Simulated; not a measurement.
# Li2Ta2O6H, r2SCAN: a self-consistent calculation at fixed positions

Program: an electronic-structure code (development build), plane waves with its own PAW datasets. The cell is a crystal's, with a point defect. It was generated, and needn't be a real material.

## Input

Lengths are in Å, energies in eV and positions fractional. Keys for the starting density, mixing and convergence are left out.

```yaml
crystal:
  lattice:
    - [2.649377, 4.617608, -0.019883]
    - [-2.617061, 4.59895, 0.038433]
    - [-0.062755, -3.062639, 4.682599]
  atoms:
    - { symbol: Li, position: [0.298252, 0.275345, 0.859504] }
    - { symbol: Li, position: [0.764302, 0.800924, 0.374059] }
    - { symbol: Ta, position: [0.001535, 0.00587, 0.00354] }
    - { symbol: Ta, position: [0.530864, 0.48261, 0.478278] }
    - { symbol: O, position: [0.13887, 0.341102, 0.212035] }
    - { symbol: O, position: [0.726762, 0.129667, 0.208637] }
    - { symbol: O, position: [0.361674, 0.719547, 0.21923] }
    - { symbol: O, position: [0.242897, 0.863975, 0.725479] }
    - { symbol: O, position: [0.916667, 0.560728, 0.704493] }
    - { symbol: O, position: [0.61246, 0.244196, 0.736873] }
    - { symbol: H, position: [0.081189, 0.993101, 0.481389] }
kpoints:
  mp_grid: { grid: [4, 4, 4], shift: [0.0, 0.0, 0.0] }
magnetization:
  spin_polarized: false
scf:
  occupations: { method: fermi_dirac }
hamiltonian:
  pseudopotentials: { kind: paw }
  xc: r2scan
basis:
  ecutwfc: 500
```

## Result

- Free energy: -23735.8277 eV per cell, -2157.8025 eV per atom (its zero depends on the PAW datasets)
- Energy extrapolated to zero smearing: -23735.7707 eV per cell
- Valence electrons: 69
- k-points at the start of the run: 36
- Spin: not polarised

Electrons near each atom are the smooth valence density's integral over a sphere (radii in Å: Li 1.40, Ta 1.40, O 0.95, H 0.66). The spheres may overlap, only waves up to 11 Å⁻¹ are summed, and the values aren't ionic charges.

| Atom | Electrons |
|---|---|
| Li 1 | 3.51 |
| Li 2 | 2.89 |
| Ta 3 | 11.66 |
| Ta 4 | 11.64 |
| O 5 | 5.78 |
| O 6 | 5.84 |
| O 7 | 5.84 |
| O 8 | 5.70 |
| O 9 | 5.75 |
| O 10 | 5.75 |
| H 11 | 0.51 |

Long-wave Fourier components of the smooth valence density, as its integral over the cell times exp(-iG·r), in electrons:

| h k l | d, Å | Re | Im |
|---|---|---|---|
| 0 0 1 | 4.688 | 0.10 | -1.18 |
| 1 1 -1 | 4.374 | 0.41 | 3.29 |
| 0 1 0 | 4.363 | -0.49 | -3.94 |
| 1 0 0 | 4.338 | 0.35 | -0.73 |
| 1 0 -1 | 3.872 | 14.2 | -6.22 |
| 1 1 0 | 3.862 | 17.6 | 1.36 |
| 0 1 -1 | 3.788 | 15.8 | -3.14 |
| 0 1 1 | 2.813 | 11.1 | -4.14 |
| 1 1 -2 | 2.790 | 9.18 | -0.23 |
| 1 0 1 | 2.767 | 9.48 | -2.55 |
| 2 1 -1 | 2.662 | 3.24 | -0.18 |
| 1 2 -1 | 2.645 | 3.27 | -2.67 |
| 1 -1 0 | 2.633 | 1.46 | -1.20 |
| 1 0 -2 | 2.416 | 1.82 | 5.64 |

This state isn't known to be the ground state.
